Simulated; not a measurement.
# C2Cd2Pd, PBE: a self-consistent calculation at fixed positions

Program: an electronic-structure code (development build), plane waves with its own PAW datasets. The cell is a known structure type with other elements put in, then strained and with its atoms displaced. It was generated, and needn't be a real material.

## Input

Lengths are in Å, energies in eV and positions fractional. Keys for the starting density, mixing and convergence are left out.

```yaml
crystal:
  lattice:
    - [2.385995, 4.199451, -0.001003]
    - [-2.363205, 4.186293, 0.022092]
    - [-0.022795, 0.012018, 4.716087]
  atoms:
    - { symbol: C, position: [0.000956, 0.994242, 0.365219] }
    - { symbol: C, position: [0.983279, 0.986141, 0.606179] }
    - { symbol: Cd, position: [0.351063, 0.309938, 0.263766] }
    - { symbol: Cd, position: [0.650283, 0.675641, 0.717516] }
    - { symbol: Pd, position: [0.021228, 0.992731, 0.976822] }
kpoints:
  mp_grid: { grid: [4, 5, 4], shift: [0.0, 0.5, 0.0] }
magnetization:
  spin_polarized: false
scf:
  occupations: { method: fermi_dirac }
  lower_state_search: "off"
hamiltonian:
  pseudopotentials: { kind: paw }
  xc: pbe
basis:
  ecutwfc: 420
```

## Result

- Free energy: -23978.4843 eV per cell, -4795.6969 eV per atom (its zero depends on the PAW datasets)
- Energy extrapolated to zero smearing: -23978.4519 eV per cell
- Valence electrons: 66
- k-points at the start of the run: 42
- Spin: not polarised

Electrons near each atom are the smooth valence density's integral over a sphere (radii in Å: C 1.06, Cd 1.40, Pd 1.40). The spheres may overlap, only waves up to 11 Å⁻¹ are summed, and the values aren't ionic charges.

| Atom | Electrons |
|---|---|
| C 1 | 4.76 |
| C 2 | 4.88 |
| Cd 3 | 18.55 |
| Cd 4 | 18.56 |
| Pd 5 | 18.05 |

Long-wave Fourier components of the smooth valence density, as its integral over the cell times exp(-iG·r), in electrons:

| h k l | d, Å | Re | Im |
|---|---|---|---|
| 0 0 1 | 4.716 | 5.37 | 1.47 |
| 1 1 0 | 4.193 | 4.42 | -1.22 |
| 1 0 0 | 4.142 | 1.32 | -1.52 |
| 0 1 0 | 4.123 | 7.17 | 0.42 |
| 1 1 1 | 3.141 | 33.8 | 2.50 |
| 1 1 -1 | 3.126 | -13.5 | -2.47 |
| 1 0 -1 | 3.121 | 32.4 | -4.69 |
| 0 1 1 | 3.121 | -15.1 | -0.70 |
| 1 0 1 | 3.103 | -11.5 | -1.45 |
| 0 1 -1 | 3.087 | 34.6 | -1.44 |
| 2 1 0 | 2.415 | 35.2 | -0.67 |
| 1 2 0 | 2.403 | 35.2 | 2.15 |
| 1 -1 0 | 2.374 | 34.4 | -2.77 |
| 0 0 2 | 2.358 | -12.1 | 0.20 |

This state isn't known to be the ground state.
